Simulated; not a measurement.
# Cs4B2P4, PBE: a self-consistent calculation at fixed positions

Program: an electronic-structure code (development build), plane waves with its own PAW datasets. The cell is a known structure type with other elements put in, at an estimated volume. It was generated, and needn't be a real material.

## Input

Lengths are in Å, energies in eV and positions fractional. Keys for the starting density, mixing and convergence are left out.

```yaml
crystal:
  lattice:
    - [0.0, 0.0, 6.102177]
    - [6.956541, -3.674503, 3.051089]
    - [6.956541, 3.674503, -3.051089]
  atoms:
    - { symbol: Cs, position: [0.3364, 0.0147, 0.6875] }
    - { symbol: Cs, position: [0.6636, 0.9853, 0.3125] }
    - { symbol: Cs, position: [0.1636, 0.6875, 0.0147] }
    - { symbol: Cs, position: [0.8364, 0.3125, 0.9853] }
    - { symbol: B, position: [0.25, 0.5, 0.5] }
    - { symbol: B, position: [0.75, 0.5, 0.5] }
    - { symbol: P, position: [0.348, 0.7393, 0.4353] }
    - { symbol: P, position: [0.652, 0.2607, 0.5647] }
    - { symbol: P, position: [0.152, 0.4353, 0.7393] }
    - { symbol: P, position: [0.848, 0.5647, 0.2607] }
kpoints:
  mp_grid: { grid: [4, 3, 3], shift: [0.0, 0.0, 0.0] }
magnetization:
  spin_polarized: false
scf:
  occupations: { method: gaussian, width: 0.0232 }
  lower_state_search: "off"
hamiltonian:
  pseudopotentials: { kind: paw }
  xc: pbe
basis:
  ecutwfc: 420
```

## Result

- Free energy: -26017.7267 eV per cell, -2601.7727 eV per atom (its zero depends on the PAW datasets)
- Energy extrapolated to zero smearing: -26017.7249 eV per cell
- Valence electrons: 62
- k-points at the start of the run: 14
- Spin: not polarised

Electrons near each atom are the smooth valence density's integral over a sphere (radii in Å: Cs 1.40, B 1.15, P 1.39). The spheres may overlap, only waves up to 11 Å⁻¹ are summed, and the values aren't ionic charges.

| Atom | Electrons |
|---|---|
| Cs 1 | 6.70 |
| Cs 2 | 6.70 |
| Cs 3 | 6.70 |
| Cs 4 | 6.70 |
| B 5 | 2.45 |
| B 6 | 2.45 |
| P 7 | 4.32 |
| P 8 | 4.32 |
| P 9 | 4.32 |
| P 10 | 4.32 |

Long-wave Fourier components of the smooth valence density, as its integral over the cell times exp(-iG·r), in electrons:

| h k l | d, Å | Re | Im |
|---|---|---|---|
| 0 1 1 | 6.957 | 4.62 | 0.00 |
| 0 0 1 | 6.498 | -4.85 | 0.00 |
| 0 1 0 | 6.498 | -4.85 | 0.00 |
| 0 1 2 | 3.922 | -11.9 | 0.00 |
| 0 2 1 | 3.922 | -11.9 | 0.00 |
| 1 0 -2 | 3.892 | 6.51 | 0.00 |
| 1 2 0 | 3.892 | -6.51 | 0.00 |
| 1 1 1 | 3.892 | 6.51 | 0.00 |
| 1 -1 -1 | 3.892 | -6.51 | 0.00 |
| 0 1 -1 | 3.675 | -8.01 | 0.00 |
| 0 2 2 | 3.478 | -15.2 | 0.00 |
| 0 0 2 | 3.249 | 3.31 | 0.00 |
| 0 2 0 | 3.249 | 3.31 | 0.00 |
| 1 0 1 | 3.070 | 12.6 | 0.00 |

This state isn't known to be the ground state.
